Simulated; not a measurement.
# Cr6Ga2, HSE06: a self-consistent calculation at fixed positions

Program: an electronic-structure code (development build), plane waves with its own PAW datasets. The cell matches entry 1524415 of the Crystallography Open Database, at 1.039 times its volume per atom.

## Input

Lengths are in Å, energies in eV and positions fractional. Keys for the starting density, mixing and convergence are left out.

```yaml
crystal:
  lattice:
    - [4.711836, 0.0, 0.0]
    - [0.0, 4.711836, 0.0]
    - [0.0, 0.0, 4.711836]
  atoms:
    - { symbol: Cr, position: [0.25, 0.0, 0.5] }
    - { symbol: Cr, position: [0.5, 0.75, 0.0] }
    - { symbol: Cr, position: [0.75, 0.0, 0.5] }
    - { symbol: Cr, position: [0.5, 0.25, 0.0] }
    - { symbol: Cr, position: [0.0, 0.5, 0.75] }
    - { symbol: Cr, position: [0.0, 0.5, 0.25] }
    - { symbol: Ga, position: [0.0, 0.0, 0.0] }
    - { symbol: Ga, position: [0.5, 0.5, 0.5] }
kpoints:
  mp_grid: { grid: [2, 2, 2], shift: [0, 0, 0] }
magnetization:
  spin_polarized: false
scf:
  occupations: { method: fermi_dirac }
hamiltonian:
  pseudopotentials: { kind: paw }
  xc: hse06
basis:
  ecutwfc: 420
```

## Result

The hybrid ran on the mesh above. Its free energy and density were then corrected to a 4×4×4 mesh, by adding the change that a PBE run showed between the two meshes.

- Free energy: -27819.6479 eV per cell, -3477.4560 eV per atom (its zero depends on the PAW datasets)
- Valence electrons: 110
- k-points at the start of the run: 4
- Spin: not polarised

Electrons near each atom are the smooth valence density's integral over a sphere (radii in Å: Cr 1.40, Ga 1.40). The spheres may overlap, only waves up to 11 Å⁻¹ are summed, and the values aren't ionic charges.

| Atom | Electrons |
|---|---|
| Cr 1 | 13.64 |
| Cr 2 | 13.64 |
| Cr 3 | 13.64 |
| Cr 4 | 13.64 |
| Cr 5 | 13.64 |
| Cr 6 | 13.64 |
| Ga 7 | 12.59 |
| Ga 8 | 12.59 |

Long-wave Fourier components of the smooth valence density, as its integral over the cell times exp(-iG·r), in electrons:

| h k l | d, Å | Re | Im |
|---|---|---|---|
| 0 1 1 | 3.332 | -0.82 | 0.00 |
| 0 1 -1 | 3.332 | -0.82 | 0.00 |
| 1 0 1 | 3.332 | -0.82 | 0.00 |
| 1 0 -1 | 3.332 | -0.82 | 0.00 |
| 1 1 0 | 3.332 | -0.82 | 0.00 |
| 1 -1 0 | 3.332 | -0.82 | 0.00 |
| 0 0 2 | 2.356 | 31.2 | 0.00 |
| 0 2 0 | 2.356 | 31.2 | 0.00 |
| 2 0 0 | 2.356 | 31.2 | 0.00 |
| 0 1 2 | 2.107 | 27.4 | 0.00 |
| 0 1 -2 | 2.107 | 27.4 | 0.00 |
| 0 2 1 | 2.107 | -27.4 | 0.00 |
| 0 2 -1 | 2.107 | -27.4 | 0.00 |
| 1 0 2 | 2.107 | -27.4 | 0.00 |

This state isn't known to be the ground state.
